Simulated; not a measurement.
# P2Ag6O8, r2SCAN: a self-consistent calculation at fixed positions

Program: an electronic-structure code (development build), plane waves with its own PAW datasets. The cell is a slab in vacuum. It was generated, and needn't be a real material.

## Input

Lengths are in Å, energies in eV and positions fractional. Keys for the starting density, mixing and convergence are left out.

```yaml
crystal:
  lattice:
    - [6.245643, 0.0, 0.0]
    - [-0.373699, -8.450776, 0.0]
    - [0.0, 0.0, 13.909549]
  atoms:
    - { symbol: P, position: [0.003212, 0.944458, 0.033891] }
    - { symbol: P, position: [0.496895, 0.437315, 0.035741] }
    - { symbol: Ag, position: [0.247824, 0.201043, 0.196028] }
    - { symbol: Ag, position: [0.994783, 0.573978, 0.115376] }
    - { symbol: Ag, position: [0.745369, 0.198151, 0.193676] }
    - { symbol: Ag, position: [0.985859, 0.819301, 0.269669] }
    - { symbol: Ag, position: [0.488255, 0.81448, 0.114166] }
    - { symbol: Ag, position: [0.501015, 0.577931, 0.269758] }
    - { symbol: O, position: [0.349741, 0.953863, 0.253414] }
    - { symbol: O, position: [0.150549, 0.774335, 0.038847] }
    - { symbol: O, position: [0.660428, 0.584388, 0.03247] }
    - { symbol: O, position: [0.837238, 0.95111, 0.132171] }
    - { symbol: O, position: [0.655407, 0.283445, 0.041649] }
    - { symbol: O, position: [0.835552, 0.460413, 0.249456] }
    - { symbol: O, position: [0.352096, 0.44317, 0.13524] }
    - { symbol: O, position: [0.139476, 0.094783, 0.041402] }
kpoints:
  mp_grid: { grid: [3, 2, 1], shift: [0.0, 0.5, 0.0] }
magnetization:
  spin_polarized: false
scf:
  occupations: { method: methfessel_paxton, width: 0.0165 }
  lower_state_search: "off"
hamiltonian:
  pseudopotentials: { kind: paw }
  xc: r2scan
basis:
  ecutwfc: 500
```

## Result

- Free energy: -51674.8862 eV per cell, -3229.6804 eV per atom (its zero depends on the PAW datasets)
- Energy extrapolated to zero smearing: -51674.8862 eV per cell
- Valence electrons: 172
- k-points at the start of the run: 3
- Spin: not polarised

Electrons near each atom are the smooth valence density's integral over a sphere (radii in Å: P 1.39, Ag 1.40, O 0.95). The spheres may overlap, only waves up to 11 Å⁻¹ are summed, and the values aren't ionic charges.

| Atom | Electrons |
|---|---|
| P 1 | 6.78 |
| P 2 | 6.88 |
| Ag 3 | 17.81 |
| Ag 4 | 17.86 |
| Ag 5 | 17.79 |
| Ag 6 | 17.75 |
| Ag 7 | 17.77 |
| Ag 8 | 17.78 |
| O 9 | 5.35 |
| O 10 | 5.62 |
| O 11 | 5.74 |
| O 12 | 5.66 |
| O 13 | 5.64 |
| O 14 | 5.38 |
| O 15 | 5.72 |
| O 16 | 5.81 |

Long-wave Fourier components of the smooth valence density, as its integral over the cell times exp(-iG·r), in electrons:

| h k l | d, Å | Re | Im |
|---|---|---|---|
| 0 0 1 | 13.909 | 76.1 | -125 |
| 0 1 0 | 8.451 | -6.43 | 14.4 |
| 0 1 1 | 7.222 | 5.69 | 6.67 |
| 0 1 -1 | 7.222 | -10.3 | -0.37 |
| 0 0 2 | 6.955 | -41.4 | -73.4 |
| 1 0 0 | 6.239 | -0.44 | 1.95 |
| 1 0 1 | 5.693 | 1.78 | 1.09 |
| 1 0 -1 | 5.693 | -1.03 | -0.34 |
| 0 1 2 | 5.370 | -5.84 | 4.39 |
| 0 1 -2 | 5.370 | 2.40 | 4.86 |
| 1 -1 0 | 5.129 | 9.38 | -14.9 |
| 1 1 0 | 4.917 | 15.3 | -4.80 |
| 1 -1 1 | 4.812 | -13.0 | -11.0 |
| 1 -1 -1 | 4.812 | 2.70 | 4.31 |

This state isn't known to be the ground state.
